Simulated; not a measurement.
# SH2, r2SCAN: a self-consistent calculation at fixed positions

Program: an electronic-structure code (development build), plane waves with its own PAW datasets. The cell is a known structure type with other elements put in, then strained and with its atoms displaced. It was generated, and needn't be a real material.

## Input

Lengths are in Å, energies in eV and positions fractional. Keys for the starting density, mixing and convergence are left out.

```yaml
crystal:
  lattice:
    - [-0.109993, 2.966271, 2.752515]
    - [2.901989, -0.047361, 2.689883]
    - [2.860396, 2.862046, -0.005768]
  atoms:
    - { symbol: S, position: [0.971975, 0.067846, 0.032014] }
    - { symbol: H, position: [0.185834, 0.314531, 0.244139] }
    - { symbol: H, position: [0.731412, 0.839064, 0.631174] }
kpoints:
  mp_grid: { grid: [5, 5, 6], shift: [0.5, 0.0, 0.0] }
magnetization:
  spin_polarized: false
scf:
  occupations: { method: fermi_dirac }
  lower_state_search: "off"
hamiltonian:
  pseudopotentials: { kind: paw }
  xc: r2scan
basis:
  ecutwfc: 500
```

## Result

- Free energy: -934.0571 eV per cell, -311.3524 eV per atom (its zero depends on the PAW datasets)
- Energy extrapolated to zero smearing: -934.0564 eV per cell
- Valence electrons: 8
- k-points at the start of the run: 76
- Spin: not polarised

Electrons near each atom are the smooth valence density's integral over a sphere (radii in Å: S 1.32, H 0.66). The spheres may overlap, only waves up to 11 Å⁻¹ are summed, and the values aren't ionic charges.

| Atom | Electrons |
|---|---|
| S 1 | 4.88 |
| H 2 | 0.38 |
| H 3 | 0.42 |

Long-wave Fourier components of the smooth valence density, as the integral over the cell of the density times exp(-iG·r), in electrons:

| h k l | d, Å | Re | Im |
|---|---|---|---|
| 1 0 0 | 3.407 | 3.14 | 0.58 |
| 0 1 0 | 3.306 | 2.72 | -1.23 |
| 0 0 1 | 3.253 | 2.47 | -0.79 |
| 1 1 1 | 3.244 | 2.69 | -1.25 |
| 1 0 1 | 2.934 | 1.63 | -0.77 |
| 0 1 1 | 2.933 | 0.94 | -1.41 |
| 1 1 0 | 2.723 | 1.18 | -0.30 |
| 1 -1 0 | 2.130 | 1.20 | 0.95 |
| 1 1 2 | 2.023 | 1.06 | -0.13 |
| 1 0 -1 | 2.019 | 1.25 | 0.13 |
| 2 1 1 | 2.015 | 1.28 | 0.11 |
| 0 1 -1 | 1.977 | 0.96 | -0.62 |
| 1 2 1 | 1.973 | 1.02 | -0.66 |
| 1 -1 -1 | 1.796 | 0.02 | 0.20 |

This state isn't known to be the ground state.
